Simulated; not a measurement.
# Zr2Cr4, PBE: a self-consistent calculation at fixed positions

Program: an electronic-structure code (development build), plane waves with its own PAW datasets. The cell is strained, with displaced atoms. It was generated, and needn't be a real material.

## Input

Lengths are in Å, energies in eV and positions fractional. Keys for the starting density, mixing and convergence are left out.

```yaml
crystal:
  lattice:
    - [0.15115, 3.590865, 3.614375]
    - [3.542621, 0.104925, 3.660601]
    - [3.647478, 3.741948, 6.8e-05]
  atoms:
    - { symbol: Zr, position: [0.989211, 0.000284, 0.000187] }
    - { symbol: Zr, position: [0.270016, 0.232879, 0.244359] }
    - { symbol: Cr, position: [0.611559, 0.629423, 0.654879] }
    - { symbol: Cr, position: [0.124343, 0.624422, 0.616681] }
    - { symbol: Cr, position: [0.615945, 0.63102, 0.128156] }
    - { symbol: Cr, position: [0.616662, 0.112005, 0.625202] }
kpoints:
  mp_grid: { grid: [5, 5, 4], shift: [0.0, 0.0, 0.0] }
magnetization:
  spin_polarized: false
scf:
  occupations: { method: fermi_dirac }
  lower_state_search: "off"
hamiltonian:
  pseudopotentials: { kind: paw }
  xc: pbe
basis:
  ecutwfc: 420
```

## Result

- Free energy: -21878.5782 eV per cell, -3646.4297 eV per atom (its zero depends on the PAW datasets)
- Energy extrapolated to zero smearing: -21878.4971 eV per cell
- Valence electrons: 80
- k-points at the start of the run: 51
- Spin: not polarised

Electrons near each atom are the smooth valence density's integral over a sphere (radii in Å: Zr 1.40, Cr 1.40). The spheres may overlap, only waves up to 11 Å⁻¹ are summed, and the values aren't ionic charges.

| Atom | Electrons |
|---|---|
| Zr 1 | 10.17 |
| Zr 2 | 10.15 |
| Cr 3 | 13.70 |
| Cr 4 | 13.73 |
| Cr 5 | 13.69 |
| Cr 6 | 13.74 |

Long-wave Fourier components of the smooth valence density, as the integral over the cell of the density times exp(-iG·r), in electrons:

| h k l | d, Å | Re | Im |
|---|---|---|---|
| 1 1 1 | 4.244 | -5.34 | -9.83 |
| 0 0 1 | 4.242 | -6.41 | 8.56 |
| 0 1 0 | 4.077 | -5.77 | 8.94 |
| 1 0 0 | 4.008 | -10.2 | 6.79 |
| 1 1 0 | 3.637 | -0.71 | 0.52 |
| 1 0 1 | 3.607 | -1.52 | 1.17 |
| 0 1 1 | 3.513 | -1.81 | -0.82 |
| 1 1 2 | 2.612 | 10.2 | 5.48 |
| 0 1 -1 | 2.578 | 9.61 | 0.71 |
| 1 2 1 | 2.544 | 9.73 | 0.67 |
| 2 1 1 | 2.544 | 9.31 | 1.99 |
| 1 0 -1 | 2.510 | 8.96 | 1.98 |
| 1 -1 0 | 2.431 | 8.63 | 1.18 |
| 1 0 2 | 2.221 | 15.9 | 12.5 |

This state isn't known to be the ground state. Spin polarisation was switched off, and a magnetic state may lie much lower.
